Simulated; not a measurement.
# Sc4F12, PBE: a self-consistent calculation at fixed positions

Program: an electronic-structure code (development build), plane waves with its own PAW datasets. The cell is a slab in vacuum. It was generated, and needn't be a real material.

## Input

Lengths are in Å, energies in eV and positions fractional. Keys for the starting density, mixing and convergence are left out.

```yaml
crystal:
  lattice:
    - [5.275433, 0.0, 0.0]
    - [2.685354, 5.031158, 0.0]
    - [0.0, 0.0, 19.87175]
  atoms:
    - { symbol: Sc, position: [0.676689, 0.741341, 0.202433] }
    - { symbol: Sc, position: [0.299759, 0.48027, 0.41387] }
    - { symbol: Sc, position: [0.352583, 0.402442, 0.094193] }
    - { symbol: Sc, position: [0.002146, 0.10668, 0.314266] }
    - { symbol: F, position: [0.077432, 0.553531, 0.167732] }
    - { symbol: F, position: [0.723257, 0.268144, 0.382399] }
    - { symbol: F, position: [0.548185, 0.592497, 0.127654] }
    - { symbol: F, position: [0.203449, 0.324411, 0.340863] }
    - { symbol: F, position: [0.093317, 0.706011, 0.036145] }
    - { symbol: F, position: [0.719395, 0.433137, 0.256256] }
    - { symbol: F, position: [0.616158, 0.219036, 0.017035] }
    - { symbol: F, position: [0.272786, 0.964385, 0.236528] }
    - { symbol: F, position: [0.14997, 0.157093, 0.059229] }
    - { symbol: F, position: [0.809478, 0.891312, 0.281884] }
    - { symbol: F, position: [0.605493, 0.085387, 0.147572] }
    - { symbol: F, position: [0.254711, 0.803628, 0.366667] }
kpoints:
  mp_grid: { grid: [4, 4, 1], shift: [0.0, 0.0, 0.0] }
magnetization:
  spin_polarized: false
scf:
  occupations: { method: fermi_dirac }
  lower_state_search: "off"
hamiltonian:
  pseudopotentials: { kind: paw }
  xc: pbe
basis:
  ecutwfc: 420
```

## Result

- Free energy: -18261.6582 eV per cell, -1141.3536 eV per atom (its zero depends on the PAW datasets)
- Energy extrapolated to zero smearing: -18261.4459 eV per cell
- Valence electrons: 128
- k-points at the start of the run: 10
- Spin: not polarised

Electrons near each atom are the smooth valence density's integral over a sphere (radii in Å: Sc 1.40, F 0.96). The spheres may overlap, only waves up to 11 Å⁻¹ are summed, and the values aren't ionic charges.

| Atom | Electrons |
|---|---|
| Sc 1 | 10.11 |
| Sc 2 | 9.83 |
| Sc 3 | 10.29 |
| Sc 4 | 10.36 |
| F 5 | 6.77 |
| F 6 | 6.77 |
| F 7 | 6.76 |
| F 8 | 6.75 |
| F 9 | 6.56 |
| F 10 | 6.74 |
| F 11 | 6.54 |
| F 12 | 6.75 |
| F 13 | 6.49 |
| F 14 | 6.74 |
| F 15 | 6.74 |
| F 16 | 6.77 |

Long-wave Fourier components of the smooth valence density, as its integral over the cell times exp(-iG·r), in electrons:

| h k l | d, Å | Re | Im |
|---|---|---|---|
| 0 0 1 | 19.872 | 17.1 | -89.6 |
| 0 0 2 | 9.936 | -17.4 | -5.45 |
| 0 0 3 | 6.624 | 15.8 | -19.7 |
| 0 1 0 | 5.031 | -8.04 | -9.11 |
| 0 0 4 | 4.968 | -12.5 | -12.7 |
| 0 1 1 | 4.877 | -2.71 | 3.15 |
| 0 1 -1 | 4.877 | 0.03 | -1.34 |
| 1 1 0 | 4.690 | 9.67 | 12.0 |
| 1 0 0 | 4.654 | -3.17 | -8.88 |
| 1 1 1 | 4.565 | -9.15 | 5.16 |
| 1 1 -1 | 4.565 | -7.36 | 11.1 |
| 1 0 1 | 4.531 | -8.08 | 3.11 |
| 1 0 -1 | 4.531 | -6.37 | 1.87 |
| 0 1 2 | 4.489 | -1.19 | -5.15 |

This state isn't known to be the ground state.
